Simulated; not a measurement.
# TiCo3, PBE: a self-consistent calculation at fixed positions

Program: an electronic-structure code (development build), plane waves with its own PAW datasets. The cell is a known structure type with other elements put in, at an estimated volume. It was generated, and needn't be a real material.

## Input

Lengths are in Å, energies in eV and positions fractional. Keys for the starting density, mixing and convergence are left out.

```yaml
crystal:
  lattice:
    - [3.69772189, 0.0, 0.0]
    - [0.0, 3.69772189, 0.0]
    - [0.0, 0.0, 3.69772189]
  atoms:
    - { symbol: Ti, position: [0.0, 0.0, 0.0], spin: 1, spin_axis: [0.44721, 0.0, 0.89443] }
    - { symbol: Co, position: [0.0, 0.5, 0.5], spin: 3, spin_axis: [0.44721, 0.0, -0.89443] }
    - { symbol: Co, position: [0.5, 0.0, 0.5], spin: 3, spin_axis: [0.44721, 0.0, 0.89443] }
    - { symbol: Co, position: [0.5, 0.5, 0.0], spin: 3, spin_axis: [0.44721, 0.0, -0.89443] }
kpoints:
  mp_grid: { grid: [5, 5, 5], shift: [0.0, 0.0, 0.0] }
magnetization:
  noncollinear: true
  spin_orbit: false
scf:
  occupations: { method: fermi_dirac }
hamiltonian:
  pseudopotentials: { kind: paw }
  xc: pbe
basis:
  ecutwfc: 420
```

## Result

- Free energy: -17879.0681 eV per cell, -4469.7670 eV per atom (its zero depends on the PAW datasets)
- Energy extrapolated to zero smearing: -17878.9878 eV per cell
- Valence electrons: 63
- k-points at the start of the run: 18
- Spin: spinor wavefunctions
- Total spin moment of the cell: about (1.8, 0.0, -1.8) μB

Electrons near each atom are the smooth valence density's integral over a sphere (radii in Å: Ti 1.40, Co 1.39). The spheres may overlap, only waves up to 11 Å⁻¹ are summed, and the values aren't ionic charges. The spin moments are the program's own, under a smooth weight round each atom that overlaps its neighbours', so an atom can show some of a neighbour's spin and they needn't add up to the total.

| Atom | Electrons | Spin moment (x, y, z), μB |
|---|---|---|
| Ti 1 | 11.14 | -0.34, 0.00, 0.34 |
| Co 2 | 16.79 | 0.75, 0.00, -0.74 |
| Co 3 | 16.79 | 0.75, 0.00, -0.74 |
| Co 4 | 16.79 | 0.75, 0.00, -0.74 |

Long-wave Fourier components of the smooth valence density, as its integral over the cell times exp(-iG·r), in electrons:

| h k l | d, Å | Re | Im |
|---|---|---|---|
| 0 0 1 | 3.698 | -5.38 | 0.00 |
| 0 1 0 | 3.698 | -5.38 | 0.00 |
| 1 0 0 | 3.698 | -5.38 | 0.00 |
| 0 1 1 | 2.615 | -5.20 | 0.00 |
| 0 1 -1 | 2.615 | -5.20 | 0.00 |
| 1 0 1 | 2.615 | -5.20 | 0.00 |
| 1 0 -1 | 2.615 | -5.20 | 0.00 |
| 1 1 0 | 2.615 | -5.20 | 0.00 |
| 1 -1 0 | 2.615 | -5.20 | 0.00 |
| 1 1 1 | 2.135 | 35.3 | 0.00 |
| 1 1 -1 | 2.135 | 35.3 | 0.00 |
| 1 -1 1 | 2.135 | 35.3 | 0.00 |
| 1 -1 -1 | 2.135 | 35.3 | 0.00 |
| 0 0 2 | 1.849 | 30.9 | 0.00 |

This state isn't known to be the ground state.
